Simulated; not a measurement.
# Os2Cr6, revPBE: a self-consistent calculation at fixed positions

Program: an electronic-structure code (development build), plane waves with its own PAW datasets. The cell is strained, with displaced atoms. It was generated, and needn't be a real material.

## Input

Lengths are in Å, energies in eV and positions fractional. Keys for the starting density, mixing and convergence are left out.

```yaml
crystal:
  lattice:
    - [4.822238, 0.010184, 0.00422]
    - [0.010184, 4.807282, -0.003945]
    - [0.00422, -0.003945, 4.789616]
  atoms:
    - { symbol: Os, position: [0.992363, 0.009684, 0.994815] }
    - { symbol: Os, position: [0.470248, 0.522686, 0.521074] }
    - { symbol: Cr, position: [0.263277, 0.990001, 0.502864] }
    - { symbol: Cr, position: [0.497639, 0.745073, 0.991752] }
    - { symbol: Cr, position: [0.761532, 0.969721, 0.484149] }
    - { symbol: Cr, position: [0.496653, 0.277081, 0.988164] }
    - { symbol: Cr, position: [0.002715, 0.486097, 0.766221] }
    - { symbol: Cr, position: [0.983412, 0.507571, 0.249546] }
kpoints:
  mp_grid: { grid: [4, 4, 4], shift: [0.5, 0.5, 0.5] }
magnetization:
  spin_polarized: false
scf:
  occupations: { method: fermi_dirac }
  lower_state_search: "off"
hamiltonian:
  pseudopotentials: { kind: paw }
  xc: revpbe
basis:
  ecutwfc: 420
```

## Result

- Free energy: -43072.4845 eV per cell, -5384.0606 eV per atom (its zero depends on the PAW datasets)
- Energy extrapolated to zero smearing: -43072.3184 eV per cell
- Valence electrons: 116
- k-points at the start of the run: 32
- Spin: not polarised

Electrons near each atom are the smooth valence density's integral over a sphere (radii in Å: Os 1.40, Cr 1.40). The spheres may overlap, only waves up to 11 Å⁻¹ are summed, and the values aren't ionic charges.

| Atom | Electrons |
|---|---|
| Os 1 | 14.92 |
| Os 2 | 15.02 |
| Cr 3 | 13.65 |
| Cr 4 | 13.71 |
| Cr 5 | 13.60 |
| Cr 6 | 13.65 |
| Cr 7 | 13.71 |
| Cr 8 | 13.60 |

Long-wave Fourier components of the smooth valence density, as its integral over the cell times exp(-iG·r), in electrons:

| h k l | d, Å | Re | Im |
|---|---|---|---|
| 1 0 0 | 4.822 | 0.02 | -1.14 |
| 0 1 0 | 4.807 | -2.44 | 3.71 |
| 0 0 1 | 4.790 | 1.35 | 2.55 |
| 1 1 0 | 3.412 | 0.73 | -1.15 |
| 1 0 1 | 3.401 | 3.73 | -0.34 |
| 1 -1 0 | 3.397 | 2.91 | 3.90 |
| 0 1 -1 | 3.396 | -4.60 | -2.68 |
| 1 0 -1 | 3.395 | -1.65 | 4.42 |
| 0 1 1 | 3.390 | -1.42 | -6.45 |
| 1 1 1 | 2.779 | 3.03 | 1.11 |
| 1 1 -1 | 2.779 | 1.19 | -2.20 |
| 1 -1 1 | 2.774 | -1.07 | -0.07 |
| 1 -1 -1 | 2.768 | 1.85 | -2.43 |
| 2 0 0 | 2.411 | 29.2 | 7.59 |

This state isn't known to be the ground state.
